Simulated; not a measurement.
# Si4Ta4Rh4, r2SCAN: a self-consistent calculation at fixed positions

Program: an electronic-structure code (development build), plane waves with its own PAW datasets. The cell is a known structure type with other elements put in, then strained and with its atoms displaced. It was generated, and needn't be a real material.

## Input

Lengths are in Å, energies in eV and positions fractional. Keys for the starting density, mixing and convergence are left out.

```yaml
crystal:
  lattice:
    - [6.277124, 0.094018, 0.056997]
    - [0.055796, 3.864049, 0.035159]
    - [0.064917, 0.067476, 6.782344]
  atoms:
    - { symbol: Si, position: [0.754209, 0.284194, 0.406698] }
    - { symbol: Si, position: [0.779725, 0.696637, 0.919574] }
    - { symbol: Si, position: [0.19315, 0.224463, 0.131681] }
    - { symbol: Si, position: [0.276518, 0.739555, 0.6006] }
    - { symbol: Ta, position: [0.962174, 0.290806, 0.70338] }
    - { symbol: Ta, position: [0.505829, 0.688151, 0.146864] }
    - { symbol: Ta, position: [0.444578, 0.187984, 0.816421] }
    - { symbol: Ta, position: [0.056993, 0.720094, 0.365119] }
    - { symbol: Rh, position: [0.356556, 0.32159, 0.442028] }
    - { symbol: Rh, position: [0.112913, 0.749078, 0.930377] }
    - { symbol: Rh, position: [0.790681, 0.20615, 0.022844] }
    - { symbol: Rh, position: [0.652917, 0.743529, 0.573563] }
kpoints:
  mp_grid: { grid: [3, 5, 3], shift: [0.5, 0.5, 0.5] }
magnetization:
  spin_polarized: false
scf:
  occupations: { method: gaussian, width: 0.012 }
  lower_state_search: "off"
hamiltonian:
  pseudopotentials: { kind: paw }
  xc: r2scan
basis:
  ecutwfc: 500
```

## Result

- Free energy: -67994.6726 eV per cell, -5666.2227 eV per atom (its zero depends on the PAW datasets)
- Energy extrapolated to zero smearing: -67994.6721 eV per cell
- Valence electrons: 136
- k-points at the start of the run: 23
- Spin: not polarised

Electrons near each atom are the smooth valence density's integral over a sphere (radii in Å: Si 1.40, Ta 1.40, Rh 1.40). The spheres may overlap, only waves up to 11 Å⁻¹ are summed, and the values aren't ionic charges.

| Atom | Electrons |
|---|---|
| Si 1 | 4.19 |
| Si 2 | 5.76 |
| Si 3 | 4.06 |
| Si 4 | 5.27 |
| Ta 5 | 11.66 |
| Ta 6 | 11.44 |
| Ta 7 | 11.40 |
| Ta 8 | 11.72 |
| Rh 9 | 17.21 |
| Rh 10 | 17.06 |
| Rh 11 | 17.34 |
| Rh 12 | 16.92 |

Long-wave Fourier components of the smooth valence density, as the integral over the cell of the density times exp(-iG·r), in electrons:

| h k l | d, Å | Re | Im |
|---|---|---|---|
| 0 0 1 | 6.781 | 1.36 | 8.72 |
| 1 0 0 | 6.274 | -1.89 | 0.91 |
| 1 0 1 | 4.648 | 6.52 | 10.5 |
| 1 0 -1 | 4.564 | 15.9 | 1.63 |
| 0 1 0 | 3.862 | -7.38 | 1.99 |
| 0 0 2 | 3.390 | 22.5 | 5.55 |
| 0 1 1 | 3.383 | 14.6 | 2.61 |
| 1 1 0 | 3.333 | 3.69 | 9.56 |
| 0 1 -1 | 3.329 | 4.12 | -7.25 |
| 1 -1 0 | 3.247 | -1.29 | -0.06 |
| 2 0 0 | 3.137 | 4.51 | -2.50 |
| 1 1 1 | 3.022 | 28.9 | -7.43 |
| 1 0 2 | 3.006 | 20.9 | 16.1 |
| 1 1 -1 | 2.961 | 19.8 | 7.32 |

This state isn't known to be the ground state.
